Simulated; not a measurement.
# Co3B2Ce, PBE0: a self-consistent calculation at fixed positions

Program: an electronic-structure code (development build), plane waves with its own PAW datasets. The cell is strained, with displaced atoms. It was generated, and needn't be a real material.

## Input

Lengths are in Å, energies in eV and positions fractional. Keys for the starting density, mixing and convergence are left out.

```yaml
crystal:
  lattice:
    - [5.28451036, -0.0915113, 0.08774339]
    - [-2.7215062, 4.32680579, -0.02839222]
    - [0.05267031, 0.01072945, 3.12834142]
  atoms:
    - { symbol: Co, position: [0.51981155, 0.01892072, 0.46507975] }
    - { symbol: Co, position: [0.478722, 0.47204708, 0.49853209] }
    - { symbol: Co, position: [0.99273138, 0.49651151, 0.50807339] }
    - { symbol: B, position: [0.32327863, 0.68110153, 0.99728278] }
    - { symbol: B, position: [0.64762923, 0.326811, 0.02040031] }
    - { symbol: Ce, position: [0.99165025, 0.0025317, 0.01684734] }
kpoints:
  mp_grid: { grid: [2, 3, 4], shift: [0, 0, 0] }
magnetization:
  spin_polarized: false
scf:
  occupations: { method: fermi_dirac }
hamiltonian:
  pseudopotentials: { kind: paw }
  xc: pbe0
basis:
  ecutwfc: 420
```

## Result

The hybrid ran on the mesh above. Its free energy and density were then corrected to a 4×4×6 mesh, by adding the change that a PBE run showed between the two meshes.

- Free energy: -22262.4427 eV per cell, -3710.4071 eV per atom (its zero depends on the PAW datasets)
- Valence electrons: 69
- k-points at the start of the run: 14
- Spin: not polarised

Electrons near each atom are the smooth valence density's integral over a sphere (radii in Å: Co 1.39, B 1.15, Ce 1.40). The spheres may overlap, only waves up to 11 Å⁻¹ are summed, and the values aren't ionic charges.

| Atom | Electrons |
|---|---|
| Co 1 | 17.42 |
| Co 2 | 17.16 |
| Co 3 | 17.21 |
| B 4 | 2.78 |
| B 5 | 2.97 |
| Ce 6 | 9.35 |

Long-wave Fourier components of the smooth valence density, as its integral over the cell times exp(-iG·r), in electrons:

| h k l | d, Å | Re | Im |
|---|---|---|---|
| 1 -1 0 | 4.567 | -9.54 | -0.64 |
| 1 0 0 | 4.423 | -9.28 | 0.72 |
| 0 1 0 | 4.279 | -9.06 | -4.71 |
| 0 0 1 | 3.127 | -30.8 | -3.00 |
| 2 -1 0 | 2.640 | -6.51 | -2.55 |
| 1 -1 1 | 2.611 | 13.5 | 2.37 |
| 1 0 1 | 2.593 | 13.8 | 2.67 |
| 1 -1 -1 | 2.551 | 13.4 | -0.77 |
| 1 -2 0 | 2.548 | -6.25 | 1.77 |
| 0 1 1 | 2.534 | 13.4 | 0.31 |
| 1 0 -1 | 2.515 | 12.6 | -3.25 |
| 0 1 -1 | 2.515 | 14.2 | 6.79 |
| 1 1 0 | 2.473 | -6.85 | 5.64 |
| 2 -2 0 | 2.284 | 33.5 | -0.34 |

This state isn't known to be the ground state.
